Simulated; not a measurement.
# Ga4FNb2, PBE: a self-consistent calculation at fixed positions

Program: an electronic-structure code (development build), plane waves with its own PAW datasets. The cell is a known structure type with other elements put in, then strained and with its atoms displaced. It was generated, and needn't be a real material.

## Input

Lengths are in Å, energies in eV and positions fractional. Keys for the starting density, mixing and convergence are left out.

```yaml
crystal:
  lattice:
    - [0.006066, 0.016594, 5.024256]
    - [3.156385, -3.141316, 2.505509]
    - [3.173506, 3.164503, -2.497881]
  atoms:
    - { symbol: Ga, position: [0.30463, 0.002204, 0.604829] }
    - { symbol: Ga, position: [0.298555, 0.40141, 0.00225] }
    - { symbol: Ga, position: [0.702142, 0.001372, 0.394601] }
    - { symbol: Ga, position: [0.69393, 0.606894, 0.989843] }
    - { symbol: F, position: [0.997916, 0.999976, 0.991491] }
    - { symbol: Nb, position: [0.746934, 0.507246, 0.499388] }
    - { symbol: Nb, position: [0.249585, 0.508546, 0.505866] }
kpoints:
  mp_grid: { grid: [5, 4, 4], shift: [0.0, 0.5, 0.0] }
magnetization:
  spin_polarized: false
scf:
  occupations: { method: fermi_dirac }
  lower_state_search: "off"
hamiltonian:
  pseudopotentials: { kind: paw }
  xc: pbe
basis:
  ecutwfc: 420
```

## Result

- Free energy: -25041.8315 eV per cell, -3577.4045 eV per atom (its zero depends on the PAW datasets)
- Energy extrapolated to zero smearing: -25041.7822 eV per cell
- Valence electrons: 85
- k-points at the start of the run: 40
- Spin: not polarised

Electrons near each atom are the smooth valence density's integral over a sphere (radii in Å: Ga 1.40, F 0.96, Nb 1.40). The spheres may overlap, only waves up to 11 Å⁻¹ are summed, and the values aren't ionic charges.

| Atom | Electrons |
|---|---|
| Ga 1 | 12.48 |
| Ga 2 | 12.45 |
| Ga 3 | 12.46 |
| Ga 4 | 12.48 |
| F 5 | 6.60 |
| Nb 6 | 12.08 |
| Nb 7 | 12.08 |

Long-wave Fourier components of the smooth valence density, as its integral over the cell times exp(-iG·r), in electrons:

| h k l | d, Å | Re | Im |
|---|---|---|---|
| 0 0 1 | 4.490 | -8.27 | 1.16 |
| 0 1 0 | 4.457 | -8.36 | 1.16 |
| 1 0 0 | 3.946 | -7.17 | 0.06 |
| 1 1 0 | 3.940 | -6.61 | 0.29 |
| 1 0 -1 | 3.931 | -6.77 | -0.08 |
| 1 1 -1 | 3.921 | -7.66 | 0.18 |
| 0 1 1 | 3.165 | -9.91 | -0.53 |
| 0 1 -1 | 3.161 | -9.05 | 0.15 |
| 2 1 -1 | 2.512 | 26.8 | -0.98 |
| 1 0 1 | 2.477 | 13.0 | -0.23 |
| 1 1 1 | 2.477 | 13.7 | -0.17 |
| 1 0 -2 | 2.466 | 14.9 | -0.68 |
| 1 -1 0 | 2.464 | 13.3 | 0.79 |
| 1 1 -2 | 2.463 | 12.0 | -0.61 |

This state isn't known to be the ground state.
